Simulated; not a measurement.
# Rb2CrCl3, PBE: a self-consistent calculation at fixed positions

Program: an electronic-structure code (development build), plane waves with its own PAW datasets. The cell is a crystal's, with a point defect. It was generated, and needn't be a real material.

## Input

Lengths are in Å, energies in eV and positions fractional. Keys for the starting density, mixing and convergence are left out.

```yaml
crystal:
  lattice:
    - [-0.068408, 5.185041, -0.017282]
    - [5.304628, -0.068408, -0.113489]
    - [2.792128, 2.584815, -8.058681]
  atoms:
    - { symbol: Rb, position: [0.37848, 0.351045, 0.284669] }
    - { symbol: Rb, position: [0.606774, 0.64197, 0.739659] }
    - { symbol: Cr, position: [0.971149, 0.015305, 0.990135] }
    - { symbol: Cl, position: [0.159427, 0.668032, 0.699357] }
    - { symbol: Cl, position: [0.350363, 0.837109, 0.307249] }
    - { symbol: Cl, position: [0.86926, 0.347745, 0.302365] }
kpoints:
  mp_grid: { grid: [4, 4, 3], shift: [0.0, 0.5, 0.5] }
magnetization:
  spin_polarized: false
scf:
  occupations: { method: fermi_dirac }
  lower_state_search: "off"
hamiltonian:
  pseudopotentials: { kind: paw }
  xc: pbe
basis:
  ecutwfc: 420
```

## Result

- Free energy: -13148.1780 eV per cell, -2191.3630 eV per atom (its zero depends on the PAW datasets)
- Energy extrapolated to zero smearing: -13147.8614 eV per cell
- Valence electrons: 53
- k-points at the start of the run: 24
- Spin: not polarised

Electrons near each atom are the smooth valence density's integral over a sphere (radii in Å: Rb 1.40, Cr 1.40, Cl 1.28). The spheres may overlap, only waves up to 11 Å⁻¹ are summed, and the values aren't ionic charges.

| Atom | Electrons |
|---|---|
| Rb 1 | 7.71 |
| Rb 2 | 7.61 |
| Cr 3 | 12.49 |
| Cl 4 | 6.27 |
| Cl 5 | 6.23 |
| Cl 6 | 6.26 |

Long-wave Fourier components of the smooth valence density, as its integral over the cell times exp(-iG·r), in electrons:

| h k l | d, Å | Re | Im |
|---|---|---|---|
| 0 0 1 | 7.988 | 4.21 | -5.32 |
| 0 1 1 | 5.096 | -1.13 | -3.98 |
| 0 1 0 | 4.966 | 0.56 | 3.80 |
| 1 0 1 | 4.941 | 7.32 | 7.17 |
| 1 0 0 | 4.920 | 5.24 | -3.51 |
| 0 0 2 | 3.994 | -11.6 | 6.40 |
| 0 1 2 | 3.840 | 23.7 | -2.85 |
| 1 -1 0 | 3.755 | 6.68 | 3.89 |
| 1 0 2 | 3.728 | 15.2 | 4.11 |
| 1 0 -1 | 3.700 | 14.1 | 1.57 |
| 0 1 -1 | 3.678 | 23.8 | -0.24 |
| 1 1 1 | 3.658 | 7.15 | 2.59 |
| 1 -1 -1 | 3.432 | 13.3 | -1.91 |
| 1 1 2 | 3.371 | 11.3 | 5.81 |

This state isn't known to be the ground state.
